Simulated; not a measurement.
# Ni2F6P2ZrH2O6, r2SCAN: a self-consistent calculation at fixed positions

Program: an electronic-structure code (development build), plane waves with its own PAW datasets. The cell is a stack of two films. It was generated, and needn't be a real material.

## Input

Lengths are in Å, energies in eV and positions fractional. Keys for the starting density, mixing and convergence are left out.

```yaml
crystal:
  lattice:
    - [5.183303, -0.02756, 0.064842]
    - [-2.615518, 4.337804, -0.044512]
    - [0.144206, -0.03105, 11.484997]
  atoms:
    - { symbol: Ni, position: [0.936059, 0.25001, 0.212611], spin: 2.0 }
    - { symbol: Ni, position: [0.272517, 0.920307, 0.039823], spin: 2.0 }
    - { symbol: F, position: [0.613561, 0.262968, 0.297638] }
    - { symbol: F, position: [0.913365, 0.917415, 0.298541] }
    - { symbol: F, position: [0.262057, 0.563708, 0.298788] }
    - { symbol: F, position: [0.254081, 0.229612, 0.128113] }
    - { symbol: F, position: [0.952177, 0.576148, 0.124047] }
    - { symbol: F, position: [0.606055, 0.931013, 0.125522] }
    - { symbol: P, position: [0.152755, 0.61749, 0.491765] }
    - { symbol: P, position: [0.482202, 0.283473, 0.72226] }
    - { symbol: Zr, position: [0.822374, 0.954624, 0.893783] }
    - { symbol: H, position: [0.150513, 0.611734, 0.635045] }
    - { symbol: H, position: [0.479847, 0.278479, 0.573855] }
    - { symbol: O, position: [0.00102, 0.768839, 0.444181] }
    - { symbol: O, position: [0.983881, 0.306993, 0.4429] }
    - { symbol: O, position: [0.457639, 0.771109, 0.442573] }
    - { symbol: O, position: [0.642471, 0.138809, 0.768699] }
    - { symbol: O, position: [0.635677, 0.591796, 0.768428] }
    - { symbol: O, position: [0.179374, 0.138495, 0.768802] }
kpoints:
  mp_grid: { grid: [4, 4, 2], shift: [0.0, 0.0, 0.0] }
magnetization:
  spin_polarized: true
scf:
  occupations: { method: fermi_dirac }
hamiltonian:
  pseudopotentials: { kind: paw }
  xc: r2scan
basis:
  ecutwfc: 500
```

## Result

- Free energy: -25693.6472 eV per cell, -1352.2972 eV per atom (its zero depends on the PAW datasets)
- Energy extrapolated to zero smearing: -25693.5724 eV per cell
- Valence electrons: 138
- k-points at the start of the run: 20
- Spin: collinear
- Total spin moment of the cell: about 0.0 μB

Electrons near each atom are the smooth valence density's integral over a sphere (radii in Å: Ni 1.38, F 0.96, P 1.39, Zr 1.40, H 0.66, O 0.95). The spheres may overlap, only waves up to 11 Å⁻¹ are summed, and the values aren't ionic charges. The spin moments are the program's own, from other spheres that don't overlap.

| Atom | Electrons | Spin moment, μB |
|---|---|---|
| Ni 1 | 18.07 | 1.05 |
| Ni 2 | 17.52 | 1.37 |
| F 3 | 6.58 | -0.16 |
| F 4 | 6.54 | -0.38 |
| F 5 | 6.59 | -0.39 |
| F 6 | 6.71 | 0.06 |
| F 7 | 6.71 | 0.09 |
| F 8 | 6.70 | 0.04 |
| P 9 | 9.72 | 0.01 |
| P 10 | 9.90 | 0.00 |
| Zr 11 | 9.69 | -0.01 |
| H 12 | 0.62 | -0.06 |
| H 13 | 0.55 | 0.00 |
| O 14 | 5.76 | -0.45 |
| O 15 | 5.80 | -0.46 |
| O 16 | 5.78 | -0.47 |
| O 17 | 5.98 | 0.00 |
| O 18 | 6.05 | 0.00 |
| O 19 | 6.05 | 0.00 |

Long-wave Fourier components of the smooth valence density, as its integral over the cell times exp(-iG·r), in electrons:

| h k l | d, Å | Re | Im |
|---|---|---|---|
| 0 0 1 | 11.482 | 16.6 | -32.3 |
| 0 0 2 | 5.741 | -17.8 | -2.28 |
| 1 -1 0 | 4.466 | -11.6 | 7.69 |
| 1 0 0 | 4.424 | 15.8 | -2.39 |
| 0 1 0 | 4.324 | 19.8 | -7.72 |
| 1 -1 1 | 4.197 | 14.4 | 9.49 |
| 1 0 1 | 4.154 | -6.25 | -25.0 |
| 1 -1 -1 | 4.129 | -15.2 | -26.2 |
| 1 0 -1 | 4.103 | 2.62 | 15.5 |
| 0 1 -1 | 4.053 | 28.6 | -4.55 |
| 0 1 1 | 4.039 | 16.6 | 1.49 |
| 0 0 3 | 3.827 | -13.7 | -22.6 |
| 1 -1 2 | 3.567 | -19.7 | -2.95 |
| 1 0 2 | 3.536 | -13.8 | -21.7 |

This state isn't known to be the ground state.
